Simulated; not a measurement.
# Ce2In2Si6, a composed functional: a self-consistent calculation at fixed positions

Program: an electronic-structure code (development build), plane waves with its own PAW datasets. The cell is a known structure type with other elements put in, then strained and with its atoms displaced. It was generated, and needn't be a real material.

## Input

Lengths are in Å, energies in eV and positions fractional. Keys for the starting density, mixing and convergence are left out.

```yaml
crystal:
  lattice:
    - [6.337906, 0.150861, 0.147339]
    - [-3.038303, 5.414809, -0.322917]
    - [0.13709, -0.267786, 5.734829]
  atoms:
    - { symbol: Ce, position: [0.29193, 0.671327, 0.802663] }
    - { symbol: Ce, position: [0.712434, 0.337267, 0.245682] }
    - { symbol: In, position: [0.017249, 0.020576, 0.979456] }
    - { symbol: In, position: [0.992007, 0.006985, 0.557402] }
    - { symbol: Si, position: [0.179739, 0.41589, 0.239018] }
    - { symbol: Si, position: [0.777299, 0.134783, 0.726361] }
    - { symbol: Si, position: [0.630896, 0.822921, 0.248408] }
    - { symbol: Si, position: [0.797402, 0.668601, 0.768407] }
    - { symbol: Si, position: [0.104734, 0.712727, 0.249903] }
    - { symbol: Si, position: [0.37707, 0.197124, 0.714663] }
kpoints:
  mp_grid: { grid: [3, 4, 3], shift: [0.5, 0.0, 0.5] }
magnetization:
  spin_polarized: false
scf:
  occupations: { method: fermi_dirac, width: 0.0414 }
  lower_state_search: "off"
hamiltonian:
  pseudopotentials: { kind: paw }
  xc: { exchange: { slater: 0.27, pbe: 0.73 }, correlation: pbesol }
basis:
  ecutwfc: 420
```

## Result

- Free energy: -27902.5854 eV per cell, -2790.2585 eV per atom (its zero depends on the PAW datasets)
- Energy extrapolated to zero smearing: -27902.5552 eV per cell
- Valence electrons: 74
- k-points at the start of the run: 19
- Spin: not polarised

Electrons near each atom are the smooth valence density's integral over a sphere (radii in Å: Ce 1.40, In 1.40, Si 1.40). The spheres may overlap, only waves up to 11 Å⁻¹ are summed, and the values aren't ionic charges.

| Atom | Electrons |
|---|---|
| Ce 1 | 9.38 |
| Ce 2 | 9.49 |
| In 3 | 12.18 |
| In 4 | 12.42 |
| Si 5 | 3.62 |
| Si 6 | 3.82 |
| Si 7 | 3.16 |
| Si 8 | 3.61 |
| Si 9 | 3.75 |
| Si 10 | 3.39 |

Long-wave Fourier components of the smooth valence density, as its integral over the cell times exp(-iG·r), in electrons:

| h k l | d, Å | Re | Im |
|---|---|---|---|
| 0 0 1 | 5.712 | 3.33 | 4.61 |
| 1 0 0 | 5.601 | 18.1 | 0.74 |
| 0 1 0 | 5.467 | 12.2 | -0.08 |
| 1 -1 0 | 5.359 | 9.27 | 2.30 |
| 0 1 -1 | 4.148 | 5.70 | -5.66 |
| 1 -1 1 | 4.093 | -6.43 | 7.45 |
| 1 0 -1 | 4.006 | -8.44 | -6.08 |
| 1 0 1 | 3.993 | 8.93 | -0.55 |
| 0 1 1 | 3.777 | -7.60 | 8.66 |
| 1 -1 -1 | 3.746 | 4.04 | -5.15 |
| 1 1 0 | 3.230 | 22.3 | 0.34 |
| 2 -1 0 | 3.163 | 21.5 | 0.72 |
| 1 -2 0 | 3.091 | 23.2 | 2.71 |
| 1 1 -1 | 2.883 | 3.20 | -5.38 |

This state isn't known to be the ground state.
